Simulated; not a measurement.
# U2Mn4, PBE: a self-consistent calculation at fixed positions

Program: an electronic-structure code (development build), plane waves with its own PAW datasets. The cell matches entry 1538764 of the Crystallography Open Database, at 1.001 times its volume per atom.

## Input

Lengths are in Å, energies in eV and positions fractional. Keys for the starting density, mixing and convergence are left out.

```yaml
crystal:
  lattice:
    - [0.0, 3.58277004, 3.58277004]
    - [3.58277004, 0.0, 3.58277004]
    - [3.58277004, 3.58277004, 0.0]
  atoms:
    - { symbol: U, position: [0.0, 0.0, 0.0], spin: 2.0 }
    - { symbol: U, position: [0.25, 0.25, 0.25], spin: -2.0 }
    - { symbol: Mn, position: [0.625, 0.625, 0.625], spin: 4.5 }
    - { symbol: Mn, position: [0.125, 0.625, 0.625], spin: -4.5 }
    - { symbol: Mn, position: [0.625, 0.625, 0.125], spin: 4.5 }
    - { symbol: Mn, position: [0.625, 0.125, 0.625], spin: -4.5 }
kpoints:
  mp_grid: { grid: [4, 4, 4], shift: [0.0, 0.0, 0.0] }
magnetization:
  spin_polarized: true
scf:
  occupations: { method: fermi_dirac, width: 0.0805 }
hamiltonian:
  pseudopotentials: { kind: paw }
  xc: pbe
basis:
  ecutwfc: 420
```

## Result

- Free energy: -43776.5862 eV per cell, -7296.0977 eV per atom (its zero depends on the PAW datasets)
- Energy extrapolated to zero smearing: -43776.4748 eV per cell
- Valence electrons: 88
- k-points at the start of the run: 18
- Spin: collinear
- Total spin moment of the cell: about -3.9 μB

Electrons near each atom are the smooth valence density's integral over a sphere (radii in Å: U 1.40, Mn 1.40). The spheres may overlap, only waves up to 11 Å⁻¹ are summed, and the values aren't ionic charges. The spin moments are the program's own, from other spheres that don't overlap.

| Atom | Electrons | Spin moment, μB |
|---|---|---|
| U 1 | 11.19 | 1.37 |
| U 2 | 11.19 | 1.37 |
| Mn 3 | 14.92 | -1.76 |
| Mn 4 | 14.92 | -1.76 |
| Mn 5 | 14.92 | -1.76 |
| Mn 6 | 14.92 | -1.76 |

Long-wave Fourier components of the smooth valence density, as the integral over the cell of the density times exp(-iG·r), in electrons:

| h k l | d, Å | Re | Im |
|---|---|---|---|
| 0 0 1 | 4.137 | -8.96 | 8.96 |
| 0 1 0 | 4.137 | -8.96 | 8.96 |
| 1 0 0 | 4.137 | -8.96 | 8.96 |
| 1 1 1 | 4.137 | -8.96 | -8.96 |
| 0 1 -1 | 2.533 | 7.72 | 0.00 |
| 1 0 -1 | 2.533 | 7.72 | 0.00 |
| 1 1 2 | 2.533 | 7.72 | 0.00 |
| 1 2 1 | 2.533 | 7.72 | 0.00 |
| 1 -1 0 | 2.533 | 7.72 | 0.00 |
| 2 1 1 | 2.533 | 7.72 | 0.00 |
| 0 1 2 | 2.160 | 13.9 | 13.9 |
| 0 2 1 | 2.160 | 13.9 | 13.9 |
| 1 0 2 | 2.160 | 13.9 | 13.9 |
| 1 1 -1 | 2.160 | 13.9 | -13.9 |

This state isn't known to be the ground state. An open f shell has many self-consistent states, and a run often ends in a higher one.
